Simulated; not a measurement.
# Ce2H2Ge2Co2, r2SCAN +U: a self-consistent calculation at fixed positions

Program: an electronic-structure code (development build), plane waves with its own PAW datasets. The cell is strained, with displaced atoms. It was generated, and needn't be a real material.

## Input

Lengths are in Å, energies in eV and positions fractional. Keys for the starting density, mixing and convergence are left out.

```yaml
crystal:
  lattice:
    - [4.110469, 0.009343, 0.064367]
    - [0.009343, 4.039567, -0.005511]
    - [0.123238, -0.010551, 7.974479]
  atoms:
    - { symbol: Ce, position: [0.297433, 0.246714, 0.638527] }
    - { symbol: Ce, position: [0.804136, 0.762039, 0.332573] }
    - { symbol: H, position: [0.290503, 0.691189, 0.505962] }
    - { symbol: H, position: [0.752598, 0.275777, 0.481517] }
    - { symbol: Ge, position: [0.230084, 0.148659, 0.146681] }
    - { symbol: Ge, position: [0.750246, 0.733097, 0.822727] }
    - { symbol: Co, position: [0.696338, 0.16086, 0.012516] }
    - { symbol: Co, position: [0.280447, 0.778941, 0.056719] }
kpoints:
  mp_grid: { grid: [5, 5, 3], shift: [0.0, 0.5, 0.5] }
magnetization:
  spin_polarized: false
scf:
  occupations: { method: gaussian, width: 0.0733 }
hamiltonian:
  pseudopotentials: { kind: paw }
  xc: r2scan
  hubbard:
    projectors: atomic
    sites:
      - { species: Ce, l: f, u_eff: 4.21 }
      - { species: Co, l: d, u_eff: 2.34 }
basis:
  ecutwfc: 500
```

## Result

- Free energy: -32071.1697 eV per cell, -4008.8962 eV per atom (its zero depends on the PAW datasets)
- Energy extrapolated to zero smearing: -32071.1538 eV per cell
- Valence electrons: 88
- k-points at the start of the run: 38
- Spin: not polarised

Electrons near each atom are the smooth valence density's integral over a sphere (radii in Å: Ce 1.40, H 0.66, Ge 1.40, Co 1.39). The spheres may overlap, only waves up to 11 Å⁻¹ are summed, and the values aren't ionic charges.

| Atom | Electrons |
|---|---|
| Ce 1 | 9.25 |
| Ce 2 | 9.27 |
| H 3 | 0.71 |
| H 4 | 0.70 |
| Ge 5 | 15.49 |
| Ge 6 | 12.96 |
| Co 7 | 16.95 |
| Co 8 | 18.28 |

Eigenvalues of the Hubbard occupation matrices (for one spin):

- Ce 1 4f: 0.00 0.01 0.01 0.01 0.01 0.03 0.45
- Ce 2 4f: 0.01 0.01 0.01 0.01 0.02 0.04 0.42
- Co 7 3d: 0.73 0.80 0.88 0.90 0.92
- Co 8 3d: 0.76 0.82 0.89 0.90 0.93

Long-wave Fourier components of the smooth valence density, as its integral over the cell times exp(-iG·r), in electrons:

| h k l | d, Å | Re | Im |
|---|---|---|---|
| 0 0 1 | 7.971 | 31.6 | -6.76 |
| 1 0 0 | 4.109 | -6.04 | -0.57 |
| 0 1 0 | 4.040 | 15.9 | 4.11 |
| 0 0 2 | 3.986 | 12.1 | -14.3 |
| 1 0 1 | 3.700 | -18.4 | -3.52 |
| 0 1 -1 | 3.607 | 16.2 | 9.41 |
| 1 0 -1 | 3.607 | 6.64 | 2.29 |
| 0 1 1 | 3.599 | 10.2 | -6.37 |
| 1 0 2 | 2.906 | -37.4 | 1.32 |
| 1 1 0 | 2.887 | -3.31 | 0.41 |
| 1 -1 0 | 2.874 | -0.25 | -4.93 |
| 0 1 -2 | 2.841 | 22.2 | 2.28 |
| 0 1 2 | 2.833 | -8.67 | -14.7 |
| 1 0 -2 | 2.817 | 22.8 | -5.60 |

This state isn't known to be the ground state.
